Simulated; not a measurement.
# Bi4Nd2, r2SCAN with spin-orbit coupling: a self-consistent calculation at fixed positions

Program: an electronic-structure code (development build), plane waves with its own PAW datasets. The cell is a known structure type with other elements put in, at an estimated volume. It was generated, and needn't be a real material.

## Input

Lengths are in Å, energies in eV and positions fractional. Keys for the starting density, mixing and convergence are left out.

```yaml
crystal:
  lattice:
    - [5.261615, 0.0, 0.0]
    - [-5.261614, 9.113386, 0.0]
    - [0.0, 0.0, 3.776689]
  atoms:
    - { symbol: Bi, position: [0.3333, 0.33335, 0.46] }
    - { symbol: Bi, position: [0.3333, 0.83335, 0.46] }
    - { symbol: Bi, position: [0.6667, 0.16665, 0.54] }
    - { symbol: Bi, position: [0.6667, 0.66665, 0.54] }
    - { symbol: Nd, position: [0.0, 0.0, 0.0], spin: 3, spin_axis: [0.0, 0.0, 1.0] }
    - { symbol: Nd, position: [0.0, 0.5, 0.0], spin: -3, spin_axis: [0.0, 0.0, 1.0] }
kpoints:
  mp_grid: { grid: [4, 2, 5], shift: [0.0, 0.0, 0.0] }
magnetization:
  noncollinear: true
  spin_orbit: true
scf:
  occupations: { method: fermi_dirac }
hamiltonian:
  pseudopotentials: { kind: paw_fr }
  xc: r2scan
basis:
  ecutwfc: 500
```

## Result

- Free energy: -64171.1057 eV per cell, -10695.1843 eV per atom (its zero depends on the PAW datasets)
- Energy extrapolated to zero smearing: -64171.0016 eV per cell
- Valence electrons: 88
- k-points at the start of the run: 22
- Spin: spinor wavefunctions
- Total spin moment of the cell: about (0.0, 0.0, 0.0) μB

Electrons near each atom are the smooth valence density's integral over a sphere (radii in Å: Bi 1.40, Nd 1.40). The spheres may overlap, only waves up to 11 Å⁻¹ are summed, and the values aren't ionic charges. The spin moments are the program's own, under a smooth weight round each atom that overlaps its neighbours', so an atom can show some of a neighbour's spin and they needn't add up to the total.

| Atom | Electrons | Spin moment (x, y, z), μB |
|---|---|---|
| Bi 1 | 13.00 | 0.00, 0.00, 0.01 |
| Bi 2 | 13.00 | 0.00, 0.00, -0.01 |
| Bi 3 | 13.00 | 0.00, 0.00, -0.01 |
| Bi 4 | 13.00 | 0.00, 0.00, 0.01 |
| Nd 5 | 11.58 | 0.00, 0.00, 3.35 |
| Nd 6 | 11.58 | 0.00, 0.00, -3.35 |

Long-wave Fourier components of the smooth valence density, as its integral over the cell times exp(-iG·r), in electrons:

| h k l | d, Å | Re | Im |
|---|---|---|---|
| 0 2 0 | 4.557 | -2.88 | 0.00 |
| 1 0 0 | 4.557 | -2.87 | 0.00 |
| 1 -2 0 | 4.557 | -2.90 | 0.00 |
| 0 0 1 | 3.777 | -21.2 | 0.00 |
| 0 2 1 | 2.908 | 34.1 | 0.00 |
| 0 2 -1 | 2.908 | 20.9 | 0.00 |
| 1 0 1 | 2.908 | 20.9 | 0.00 |
| 1 0 -1 | 2.908 | 34.1 | 0.00 |
| 1 -2 1 | 2.908 | 34.1 | 0.00 |
| 1 -2 -1 | 2.908 | 20.9 | 0.00 |
| 1 2 0 | 2.631 | 38.3 | 0.00 |
| 1 -4 0 | 2.631 | 38.3 | 0.00 |
| 2 -2 0 | 2.631 | 38.3 | 0.00 |
| 0 4 0 | 2.278 | -2.23 | 0.00 |

This state isn't known to be the ground state. An open f shell has many self-consistent states, and a run often ends in a higher one.
